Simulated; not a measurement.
# O, a composed functional: a self-consistent calculation at fixed positions

Program: an electronic-structure code (development build), plane waves with its own PAW datasets. The system is an isolated atom, molecule or cluster in a periodic box.

## Input

Lengths are in Å, energies in eV and positions fractional. Keys for the starting density, mixing and convergence are left out.

```yaml
crystal:
  lattice:
    - [8.262945, 0.0, 0.0]
    - [0.0, 8.262945, 0.0]
    - [0.0, 0.0, 8.262945]
  atoms:
    - { symbol: O, position: [0.5, 0.5, 0.5], spin: 2.0 }
kpoints:
  mp_grid: { grid: [1, 1, 1], shift: [0.0, 0.0, 0.0] }
magnetization:
  spin_polarized: true
scf:
  occupations: { method: fermi_dirac }
hamiltonian:
  pseudopotentials: { kind: paw }
  xc: { exchange: slater, correlation: pbe }
basis:
  ecutwfc: 420
```

## Result

- Free energy: -540.5234 eV per cell, -540.5234 eV per atom (its zero depends on the PAW datasets)
- Energy extrapolated to zero smearing: -540.4279 eV per cell
- Valence electrons: 6
- k-points at the start of the run: 1 (the crystal's symmetry wasn't imposed)
- Spin: collinear
- Total spin moment of the cell: about 2.0 μB

Electrons near each atom are the smooth valence density's integral over a sphere (radii in Å: O 0.95). The spheres may overlap, only waves up to 11 Å⁻¹ are summed, and the values aren't ionic charges. The spin moments are the program's own, from other spheres that don't overlap.

| Atom | Electrons | Spin moment, μB |
|---|---|---|
| O 1 | 5.00 | 2.00 |

Long-wave Fourier components of the smooth valence density, as its integral over the cell times exp(-iG·r), in electrons:

| h k l | d, Å | Re | Im |
|---|---|---|---|
| 0 0 1 | 8.263 | -5.70 | 0.00 |
| 0 1 0 | 8.263 | -5.70 | 0.00 |
| 1 0 0 | 8.263 | -5.70 | 0.00 |
| 0 1 1 | 5.843 | 5.42 | 0.00 |
| 0 1 -1 | 5.843 | 5.42 | 0.00 |
| 1 0 1 | 5.843 | 5.42 | 0.00 |
| 1 0 -1 | 5.843 | 5.42 | 0.00 |
| 1 1 0 | 5.843 | 5.42 | 0.00 |
| 1 -1 0 | 5.843 | 5.42 | 0.00 |
| 1 1 1 | 4.771 | -5.16 | 0.00 |
| 1 1 -1 | 4.771 | -5.16 | 0.00 |
| 1 -1 1 | 4.771 | -5.16 | 0.00 |
| 1 -1 -1 | 4.771 | -5.16 | 0.00 |
| 0 0 2 | 4.131 | 4.92 | 0.00 |

This state isn't known to be the ground state.
